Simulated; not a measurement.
# Mn10C3, r2SCAN: a self-consistent calculation at fixed positions

Program: an electronic-structure code (development build), plane waves with its own PAW datasets. The cell is a crystal's, with a point defect. It was generated, and needn't be a real material.

## Input

Lengths are in Å, energies in eV and positions fractional. Keys for the starting density, mixing and convergence are left out.

```yaml
crystal:
  lattice:
    - [-0.021934, 4.554022, 0.058042]
    - [5.795089, -2.304922, -0.082195]
    - [0.724499, -0.067192, -5.040031]
  atoms:
    - { symbol: Mn, position: [0.188281, 0.199982, 0.569434] }
    - { symbol: Mn, position: [0.005618, 0.797289, 0.942426] }
    - { symbol: Mn, position: [0.799336, 0.796686, 0.432083] }
    - { symbol: Mn, position: [0.009403, 0.201577, 0.063014] }
    - { symbol: Mn, position: [0.813871, 0.443182, 0.700107] }
    - { symbol: Mn, position: [0.371173, 0.560487, 0.797137] }
    - { symbol: Mn, position: [0.18332, 0.557535, 0.294166] }
    - { symbol: Mn, position: [0.64913, 0.451849, 0.203777] }
    - { symbol: Mn, position: [0.586943, 0.998226, 0.74751] }
    - { symbol: Mn, position: [0.408571, 0.005174, 0.252508] }
    - { symbol: C, position: [0.189912, 0.772566, 0.576301] }
    - { symbol: C, position: [0.590019, 0.765488, 0.066854] }
    - { symbol: C, position: [0.806324, 0.219717, 0.423314] }
kpoints:
  mp_grid: { grid: [4, 3, 4], shift: [0.0, 0.0, 0.5] }
magnetization:
  spin_polarized: false
scf:
  occupations: { method: gaussian, width: 0.1758 }
  lower_state_search: "off"
hamiltonian:
  pseudopotentials: { kind: paw }
  xc: r2scan
basis:
  ecutwfc: 500
```

## Result

- Free energy: -39788.7784 eV per cell, -3060.6753 eV per atom (its zero depends on the PAW datasets)
- Energy extrapolated to zero smearing: -39788.6461 eV per cell
- Valence electrons: 162
- k-points at the start of the run: 24
- Spin: not polarised

Electrons near each atom are the smooth valence density's integral over a sphere (radii in Å: Mn 1.40, C 1.06). The spheres may overlap, only waves up to 11 Å⁻¹ are summed, and the values aren't ionic charges.

| Atom | Electrons |
|---|---|
| Mn 1 | 15.00 |
| Mn 2 | 15.22 |
| Mn 3 | 15.20 |
| Mn 4 | 14.82 |
| Mn 5 | 15.11 |
| Mn 6 | 15.33 |
| Mn 7 | 15.35 |
| Mn 8 | 15.28 |
| Mn 9 | 15.31 |
| Mn 10 | 15.12 |
| C 11 | 4.02 |
| C 12 | 4.03 |
| C 13 | 4.04 |

Long-wave Fourier components of the smooth valence density, as its integral over the cell times exp(-iG·r), in electrons:

| h k l | d, Å | Re | Im |
|---|---|---|---|
| 0 1 0 | 5.718 | -6.16 | 4.25 |
| 0 0 1 | 5.032 | -2.70 | -1.77 |
| 1 -1 0 | 4.238 | -0.73 | 2.11 |
| 1 0 0 | 4.221 | 5.78 | 1.59 |
| 0 1 1 | 4.097 | -1.39 | 3.35 |
| 0 1 -1 | 3.522 | -0.40 | 2.57 |
| 1 -1 -1 | 3.377 | 5.63 | 1.79 |
| 1 0 1 | 3.287 | 0.04 | -0.73 |
| 1 0 -1 | 3.184 | 7.31 | 0.28 |
| 1 -1 1 | 3.122 | -9.07 | 0.78 |
| 1 -2 0 | 2.931 | -11.0 | -0.08 |
| 1 1 0 | 2.914 | -8.54 | -4.52 |
| 0 2 0 | 2.859 | 11.5 | -1.97 |
| 1 -2 -1 | 2.693 | -14.1 | 0.76 |

This state isn't known to be the ground state.
